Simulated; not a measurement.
# As4Cu2Ho2, PBE: a self-consistent calculation at fixed positions

Program: an electronic-structure code (development build), plane waves with its own PAW datasets. The cell matches entry 1531901 of the Crystallography Open Database, at 1.042 times its volume per atom.

## Input

Lengths are in Å, energies in eV and positions fractional. Keys for the starting density, mixing and convergence are left out.

```yaml
crystal:
  lattice:
    - [3.92687359, 0.0, 0.0]
    - [0.0, 3.92687359, 0.0]
    - [0.0, 0.0, 9.96112203]
  atoms:
    - { symbol: As, position: [0.75, 0.25, 0.0], spin: 0.0 }
    - { symbol: As, position: [0.25, 0.75, 0.0], spin: 0.0 }
    - { symbol: As, position: [0.25, 0.25, 0.66203], spin: 0.0 }
    - { symbol: As, position: [0.75, 0.75, 0.33797], spin: 0.0 }
    - { symbol: Cu, position: [0.75, 0.25, 0.5], spin: 1.0 }
    - { symbol: Cu, position: [0.25, 0.75, 0.5], spin: -1.0 }
    - { symbol: Ho, position: [0.25, 0.25, 0.23719], spin: 4.0 }
    - { symbol: Ho, position: [0.75, 0.75, 0.76281], spin: -4.0 }
kpoints:
  mp_grid: { grid: [5, 5, 2], shift: [0.5, 0.5, 0.5] }
magnetization:
  spin_polarized: true
scf:
  occupations: { method: fermi_dirac }
hamiltonian:
  pseudopotentials: { kind: paw }
  xc: pbe
basis:
  ecutwfc: 420
```

## Result

- Free energy: -55319.5879 eV per cell, -6914.9485 eV per atom (its zero depends on the PAW datasets)
- Energy extrapolated to zero smearing: -55319.4781 eV per cell
- Valence electrons: 140
- k-points at the start of the run: 25 (the crystal's symmetry wasn't imposed)
- Spin: collinear
- Total spin moment of the cell: about 0.0 μB

Electrons near each atom are the smooth valence density's integral over a sphere (radii in Å: As 1.40, Cu 1.40, Ho 1.40). The spheres may overlap, only waves up to 11 Å⁻¹ are summed, and the values aren't ionic charges. The spin moments are the program's own, from other spheres that don't overlap.

| Atom | Electrons | Spin moment, μB |
|---|---|---|
| As 1 | 13.97 | 0.00 |
| As 2 | 13.97 | 0.00 |
| As 3 | 14.27 | 0.00 |
| As 4 | 14.27 | 0.00 |
| Cu 5 | 18.58 | 0.00 |
| Cu 6 | 18.59 | 0.00 |
| Ho 7 | 18.85 | 3.66 |
| Ho 8 | 18.85 | -3.66 |

Long-wave Fourier components of the smooth valence density, as its integral over the cell times exp(-iG·r), in electrons:

| h k l | d, Å | Re | Im |
|---|---|---|---|
| 0 0 1 | 9.961 | -20.1 | 0.00 |
| 0 0 2 | 4.981 | 13.8 | 0.00 |
| 0 1 1 | 3.653 | -11.0 | 0.00 |
| 0 1 -1 | 3.653 | 11.0 | 0.00 |
| 1 0 1 | 3.653 | -11.0 | 0.00 |
| 1 0 -1 | 3.653 | 11.0 | 0.00 |
| 0 0 3 | 3.320 | 5.34 | 0.00 |
| 0 1 2 | 3.084 | -22.7 | 0.00 |
| 0 1 -2 | 3.084 | 22.7 | 0.00 |
| 1 0 2 | 3.084 | -22.7 | 0.00 |
| 1 0 -2 | 3.084 | 22.7 | 0.00 |
| 1 1 0 | 2.777 | 2.62 | 0.00 |
| 1 -1 0 | 2.777 | -2.62 | 0.00 |
| 1 1 1 | 2.675 | -1.23 | 0.00 |

This state isn't known to be the ground state. An open f shell has many self-consistent states, and a run often ends in a higher one.
